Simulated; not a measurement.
# Bi2Se2TeAg4Cd2Mg2, a composed functional: a self-consistent calculation at fixed positions

Program: an electronic-structure code (development build), plane waves with its own PAW datasets. The cell is a stack of two films. It was generated, and needn't be a real material.

## Input

Lengths are in Å, energies in eV and positions fractional. Keys for the starting density, mixing and convergence are left out.

```yaml
crystal:
  lattice:
    - [4.310318, -0.014431, 0.016697]
    - [-2.167657, 3.747938, -0.010738]
    - [0.065911, -0.010893, 16.945379]
  atoms:
    - { symbol: Bi, position: [0.610284, 0.956024, 0.336213] }
    - { symbol: Bi, position: [0.964214, 0.672753, 0.152565] }
    - { symbol: Se, position: [0.641524, 0.014743, 0.071878] }
    - { symbol: Se, position: [0.98165, 0.672533, 0.430256] }
    - { symbol: Te, position: [0.281223, 0.308742, 0.251829] }
    - { symbol: Ag, position: [0.897956, 0.948636, 0.600204] }
    - { symbol: Ag, position: [0.554324, 0.24949, 0.825915] }
    - { symbol: Ag, position: [0.198618, 0.604736, 0.715198] }
    - { symbol: Ag, position: [0.936459, 0.991913, 0.962715] }
    - { symbol: Cd, position: [0.187671, 0.591428, 0.52699] }
    - { symbol: Cd, position: [0.892379, 0.942542, 0.782473] }
    - { symbol: Mg, position: [0.568616, 0.270447, 0.658288] }
    - { symbol: Mg, position: [0.232628, 0.622974, 0.905472] }
kpoints:
  mp_grid: { grid: [5, 5, 1], shift: [0.0, 0.0, 0.0] }
magnetization:
  spin_polarized: false
scf:
  occupations: { method: gaussian, width: 0.0769 }
  lower_state_search: "off"
hamiltonian:
  pseudopotentials: { kind: paw }
  xc: { exchange: { rpbe: 0.32, pbe: 0.68 }, correlation: pbe }
basis:
  ecutwfc: 420
```

## Result

- Free energy: -93458.4012 eV per cell, -7189.1078 eV per atom (its zero depends on the PAW datasets)
- Energy extrapolated to zero smearing: -93458.3859 eV per cell
- Valence electrons: 214
- k-points at the start of the run: 13
- Spin: not polarised

Electrons near each atom are the smooth valence density's integral over a sphere (radii in Å: Bi 1.40, Se 1.40, Te 1.40, Ag 1.40, Cd 1.40, Mg 1.40). The spheres may overlap, only waves up to 11 Å⁻¹ are summed, and the values aren't ionic charges.

| Atom | Electrons |
|---|---|
| Bi 1 | 12.88 |
| Bi 2 | 12.83 |
| Se 3 | 15.21 |
| Se 4 | 15.76 |
| Te 5 | 14.31 |
| Ag 6 | 18.20 |
| Ag 7 | 18.29 |
| Ag 8 | 18.25 |
| Ag 9 | 18.27 |
| Cd 10 | 19.37 |
| Cd 11 | 19.06 |
| Mg 12 | 9.22 |
| Mg 13 | 9.05 |

Long-wave Fourier components of the smooth valence density, as its integral over the cell times exp(-iG·r), in electrons:

| h k l | d, Å | Re | Im |
|---|---|---|---|
| 0 0 1 | 16.945 | -4.43 | 32.9 |
| 0 0 2 | 8.473 | -11.7 | -1.27 |
| 0 0 3 | 5.648 | -6.71 | -2.71 |
| 0 0 4 | 4.236 | 6.14 | -11.8 |
| 1 -1 0 | 3.745 | -6.01 | 12.6 |
| 0 1 0 | 3.741 | 19.0 | 21.5 |
| 1 0 0 | 3.724 | 31.6 | 4.80 |
| 1 -1 1 | 3.663 | 9.42 | 5.95 |
| 0 1 -1 | 3.654 | 24.5 | -21.9 |
| 0 1 1 | 3.652 | 26.6 | -12.0 |
| 1 -1 -1 | 3.652 | 13.6 | -0.76 |
| 1 0 1 | 3.642 | -13.0 | 25.0 |
| 1 0 -1 | 3.632 | -9.45 | 8.20 |
| 1 -1 2 | 3.435 | -5.42 | 12.0 |

This state isn't known to be the ground state.
